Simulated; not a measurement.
# FeSc3P4, PBE0: a self-consistent calculation at fixed positions

Program: an electronic-structure code (development build), plane waves with its own PAW datasets. The cell is a known structure type with other elements put in, at an estimated volume. It was generated, and needn't be a real material.

## Input

Lengths are in Å, energies in eV and positions fractional. Keys for the starting density, mixing and convergence are left out.

```yaml
crystal:
  lattice:
    - [0.0, 4.874299, 0.0]
    - [3.747552, 0.0, 0.0]
    - [1.873776, 2.437149, -6.727718]
  atoms:
    - { symbol: Fe, position: [0.0, 0.5, 0.0] }
    - { symbol: Sc, position: [0.5, 0.0, 0.0] }
    - { symbol: Sc, position: [0.81111, 0.81111, 0.37778] }
    - { symbol: Sc, position: [0.18889, 0.18889, 0.62222] }
    - { symbol: P, position: [0.4598, 0.6252, 0.7496] }
    - { symbol: P, position: [0.7906, 0.6252, 0.7496] }
    - { symbol: P, position: [0.5402, 0.3748, 0.2504] }
    - { symbol: P, position: [0.2094, 0.3748, 0.2504] }
kpoints:
  mp_grid: { grid: [3, 3, 2], shift: [0, 0, 0] }
magnetization:
  spin_polarized: false
scf:
  occupations: { method: fermi_dirac }
hamiltonian:
  pseudopotentials: { kind: paw }
  xc: pbe0
basis:
  ecutwfc: 420
```

## Result

The hybrid ran on the mesh above. Its free energy and density were then corrected to a 4×5×3 mesh, by adding the change that a PBE run showed between the two meshes.

- Free energy: -13909.6387 eV per cell, -1738.7048 eV per atom (its zero depends on the PAW datasets)
- Valence electrons: 69
- k-points at the start of the run: 10
- Spin: not polarised

Electrons near each atom are the smooth valence density's integral over a sphere (radii in Å: Fe 1.40, Sc 1.40, P 1.39). The spheres may overlap, only waves up to 11 Å⁻¹ are summed, and the values aren't ionic charges.

| Atom | Electrons |
|---|---|
| Fe 1 | 16.00 |
| Sc 2 | 9.78 |
| Sc 3 | 9.71 |
| Sc 4 | 9.71 |
| P 5 | 5.89 |
| P 6 | 5.89 |
| P 7 | 5.89 |
| P 8 | 5.89 |

Long-wave Fourier components of the smooth valence density, as its integral over the cell times exp(-iG·r), in electrons:

| h k l | d, Å | Re | Im |
|---|---|---|---|
| 0 0 1 | 6.728 | 10.7 | 0.00 |
| 1 0 0 | 4.583 | 7.05 | 0.00 |
| 1 0 1 | 4.583 | 7.06 | 0.00 |
| 0 1 0 | 3.610 | -6.93 | 0.00 |
| 0 1 1 | 3.610 | -6.92 | 0.00 |
| 0 0 2 | 3.364 | 10.6 | 0.00 |
| 1 0 2 | 3.300 | -3.80 | 0.00 |
| 1 0 -1 | 3.300 | -3.79 | 0.00 |
| 1 1 1 | 2.971 | -1.40 | 0.00 |
| 1 -1 0 | 2.971 | -1.39 | 0.00 |
| 0 1 2 | 2.876 | -11.4 | 0.00 |
| 0 1 -1 | 2.876 | -11.4 | 0.00 |
| 1 1 0 | 2.718 | -24.8 | 0.00 |
| 1 1 2 | 2.718 | -24.8 | 0.00 |

This state isn't known to be the ground state.
